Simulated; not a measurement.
# P4Nb4Zr4, a composed functional: a self-consistent calculation at fixed positions

Program: an electronic-structure code (development build), plane waves with its own PAW datasets. The cell matches entry 1541205 of the Crystallography Open Database, at 1.012 times its volume per atom.

## Input

Lengths are in Å, energies in eV and positions fractional. Keys for the starting density, mixing and convergence are left out.

```yaml
crystal:
  lattice:
    - [6.912914, 0.0, 0.0]
    - [0.0, 3.584504, 0.0]
    - [0.0, 0.0, 8.369464]
  atoms:
    - { symbol: P, position: [0.2622, 0.25, 0.6426] }
    - { symbol: P, position: [0.2378, 0.75, 0.1426] }
    - { symbol: P, position: [0.7622, 0.25, 0.8574] }
    - { symbol: P, position: [0.7378, 0.75, 0.3574] }
    - { symbol: Nb, position: [0.13994, 0.25, 0.93965] }
    - { symbol: Nb, position: [0.36006, 0.75, 0.43965] }
    - { symbol: Nb, position: [0.63994, 0.25, 0.56035] }
    - { symbol: Nb, position: [0.86006, 0.75, 0.06035] }
    - { symbol: Zr, position: [0.0332, 0.25, 0.33141] }
    - { symbol: Zr, position: [0.4668, 0.75, 0.83141] }
    - { symbol: Zr, position: [0.5332, 0.25, 0.16859] }
    - { symbol: Zr, position: [0.9668, 0.75, 0.66859] }
kpoints:
  mp_grid: { grid: [3, 5, 2], shift: [0.0, 0.0, 0.5] }
magnetization:
  spin_polarized: false
scf:
  occupations: { method: fermi_dirac }
  lower_state_search: "off"
hamiltonian:
  pseudopotentials: { kind: paw }
  xc: { exchange: rpw86, correlation: none }
basis:
  ecutwfc: 420
```

## Result

- Free energy: -37825.4719 eV per cell, -3152.1227 eV per atom (its zero depends on the PAW datasets)
- Energy extrapolated to zero smearing: -37825.3808 eV per cell
- Valence electrons: 120
- k-points at the start of the run: 6
- Spin: not polarised

Electrons near each atom are the smooth valence density's integral over a sphere (radii in Å: P 1.39, Nb 1.40, Zr 1.40). The spheres may overlap, only waves up to 11 Å⁻¹ are summed, and the values aren't ionic charges.

| Atom | Electrons |
|---|---|
| P 1 | 5.02 |
| P 2 | 5.02 |
| P 3 | 5.02 |
| P 4 | 5.02 |
| Nb 5 | 11.54 |
| Nb 6 | 11.54 |
| Nb 7 | 11.54 |
| Nb 8 | 11.54 |
| Zr 9 | 10.12 |
| Zr 10 | 10.12 |
| Zr 11 | 10.12 |
| Zr 12 | 10.12 |

Long-wave Fourier components of the smooth valence density, as its integral over the cell times exp(-iG·r), in electrons:

| h k l | d, Å | Re | Im |
|---|---|---|---|
| 1 0 1 | 5.330 | 7.42 | 0.00 |
| 1 0 -1 | 5.330 | 7.42 | 0.00 |
| 0 0 2 | 4.185 | 7.10 | 0.00 |
| 1 0 2 | 3.580 | 12.6 | 0.00 |
| 1 0 -2 | 3.580 | -12.6 | 0.00 |
| 2 0 0 | 3.457 | 10.0 | 0.00 |
| 0 1 1 | 3.295 | -4.97 | 0.00 |
| 0 1 -1 | 3.295 | 4.97 | 0.00 |
| 2 0 1 | 3.195 | 0.59 | 0.00 |
| 2 0 -1 | 3.195 | -0.59 | 0.00 |
| 1 1 1 | 2.974 | -12.5 | 0.00 |
| 1 1 -1 | 2.974 | -12.5 | 0.00 |
| 1 -1 1 | 2.974 | 12.5 | 0.00 |
| 1 -1 -1 | 2.974 | 12.5 | 0.00 |

This state isn't known to be the ground state.
